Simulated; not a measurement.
# S, PBE: a self-consistent calculation at fixed positions

Program: an electronic-structure code (development build), plane waves with its own PAW datasets. The system is an isolated atom, molecule or cluster in a periodic box.

## Input

Lengths are in Å, energies in eV and positions fractional. Keys for the starting density, mixing and convergence are left out.

```yaml
crystal:
  lattice:
    - [5.820338, 0.0, 0.0]
    - [0.0, 7.263944, 0.0]
    - [0.0, 0.0, 8.544647]
  atoms:
    - { symbol: S, position: [0.863994, 0.24678, 0.139381] }
kpoints:
  mp_grid: { grid: [1, 1, 1], shift: [0.0, 0.0, 0.0] }
magnetization:
  spin_polarized: false
scf:
  occupations: { method: fermi_dirac }
  lower_state_search: "off"
hamiltonian:
  pseudopotentials: { kind: paw }
  xc: pbe
basis:
  ecutwfc: 420
```

## Result

- Free energy: -898.3050 eV per cell, -898.3050 eV per atom (its zero depends on the PAW datasets)
- Energy extrapolated to zero smearing: -898.1141 eV per cell
- Valence electrons: 6
- k-points at the start of the run: 1
- Spin: not polarised

Electrons near each atom are the smooth valence density's integral over a sphere (radii in Å: S 1.32). The spheres may overlap, only waves up to 11 Å⁻¹ are summed, and the values aren't ionic charges.

| Atom | Electrons |
|---|---|
| S 1 | 4.70 |

Long-wave Fourier components of the smooth valence density, as its integral over the cell times exp(-iG·r), in electrons:

| h k l | d, Å | Re | Im |
|---|---|---|---|
| 0 0 1 | 8.545 | 3.43 | -4.11 |
| 0 1 0 | 7.264 | 0.10 | -5.13 |
| 1 0 0 | 5.820 | 3.10 | 3.56 |
| 0 1 1 | 5.534 | -3.46 | -3.01 |
| 0 1 -1 | 5.534 | 3.58 | -2.86 |
| 1 0 1 | 4.810 | 4.23 | -0.09 |
| 1 0 -1 | 4.810 | -0.67 | 4.18 |
| 1 1 0 | 4.542 | 3.12 | -2.60 |
| 1 -1 0 | 4.542 | -3.01 | 2.73 |
| 0 0 2 | 4.272 | -0.69 | -3.77 |
| 1 1 1 | 4.011 | 0.00 | -3.64 |
| 1 1 -1 | 4.011 | 3.58 | 0.65 |
| 1 -1 1 | 4.011 | 0.15 | 3.64 |
| 1 -1 -1 | 4.011 | -3.61 | -0.51 |

This state isn't known to be the ground state.
